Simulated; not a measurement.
# Ce2Pt6, r2SCAN: a self-consistent calculation at fixed positions

Program: an electronic-structure code (development build), plane waves with its own PAW datasets. The cell is strained, with displaced atoms. It was generated, and needn't be a real material.

## Input

Lengths are in Å, energies in eV and positions fractional. Keys for the starting density, mixing and convergence are left out.

```yaml
crystal:
  lattice:
    - [7.764878, 0.056496, 0.107449]
    - [0.028248, 4.094335, -0.097901]
    - [0.053725, -0.097901, 4.146394]
  atoms:
    - { symbol: Ce, position: [0.004907, 0.97723, 0.024245] }
    - { symbol: Ce, position: [0.496667, 0.986238, 0.002532] }
    - { symbol: Pt, position: [0.0033, 0.527246, 0.5308] }
    - { symbol: Pt, position: [0.502444, 0.476669, 0.514992] }
    - { symbol: Pt, position: [0.258246, 0.004666, 0.506108] }
    - { symbol: Pt, position: [0.758275, 0.988414, 0.51903] }
    - { symbol: Pt, position: [0.243355, 0.481852, 0.013609] }
    - { symbol: Pt, position: [0.745378, 0.499217, 0.009829] }
kpoints:
  mp_grid: { grid: [3, 5, 4], shift: [0.5, 0.0, 0.0] }
magnetization:
  spin_polarized: true
scf:
  occupations: { method: fermi_dirac, width: 0.0226 }
hamiltonian:
  pseudopotentials: { kind: paw }
  xc: r2scan
basis:
  ecutwfc: 500
```

## Result

- Free energy: -88407.0482 eV per cell, -11050.8810 eV per atom (its zero depends on the PAW datasets)
- Energy extrapolated to zero smearing: -88407.0457 eV per cell
- Valence electrons: 132
- k-points at the start of the run: 31
- Spin: collinear
- Total spin moment of the cell: about -0.2 μB

Electrons near each atom are the smooth valence density's integral over a sphere (radii in Å: Ce 1.40, Pt 1.40). The spheres may overlap, only waves up to 11 Å⁻¹ are summed, and the values aren't ionic charges. The spin moments are the program's own, from other spheres that don't overlap.

| Atom | Electrons | Spin moment, μB |
|---|---|---|
| Ce 1 | 9.73 | -0.07 |
| Ce 2 | 9.70 | -0.12 |
| Pt 3 | 17.23 | 0.01 |
| Pt 4 | 17.20 | 0.01 |
| Pt 5 | 17.25 | 0.00 |
| Pt 6 | 17.21 | 0.00 |
| Pt 7 | 17.25 | 0.00 |
| Pt 8 | 17.20 | 0.00 |

Long-wave Fourier components of the smooth valence density, as its integral over the cell times exp(-iG·r), in electrons:

| h k l | d, Å | Re | Im |
|---|---|---|---|
| 1 0 0 | 7.762 | 0.21 | -0.60 |
| 0 0 1 | 4.142 | -13.1 | 2.89 |
| 0 1 0 | 4.090 | -13.0 | 0.92 |
| 2 0 0 | 3.881 | -13.1 | -0.21 |
| 1 0 1 | 3.696 | -1.06 | 0.31 |
| 1 1 0 | 3.642 | -2.70 | 4.04 |
| 1 0 -1 | 3.613 | 1.59 | -0.59 |
| 1 -1 0 | 3.596 | 2.40 | -4.72 |
| 0 1 -1 | 2.982 | -12.8 | -0.44 |
| 2 0 1 | 2.871 | -12.6 | -0.79 |
| 0 1 1 | 2.843 | -13.2 | -1.42 |
| 2 1 0 | 2.837 | -12.4 | 6.25 |
| 2 -1 0 | 2.795 | -12.1 | 2.27 |
| 2 0 -1 | 2.794 | -12.1 | -5.08 |

This state isn't known to be the ground state. An open f shell has many self-consistent states, and a run often ends in a higher one.
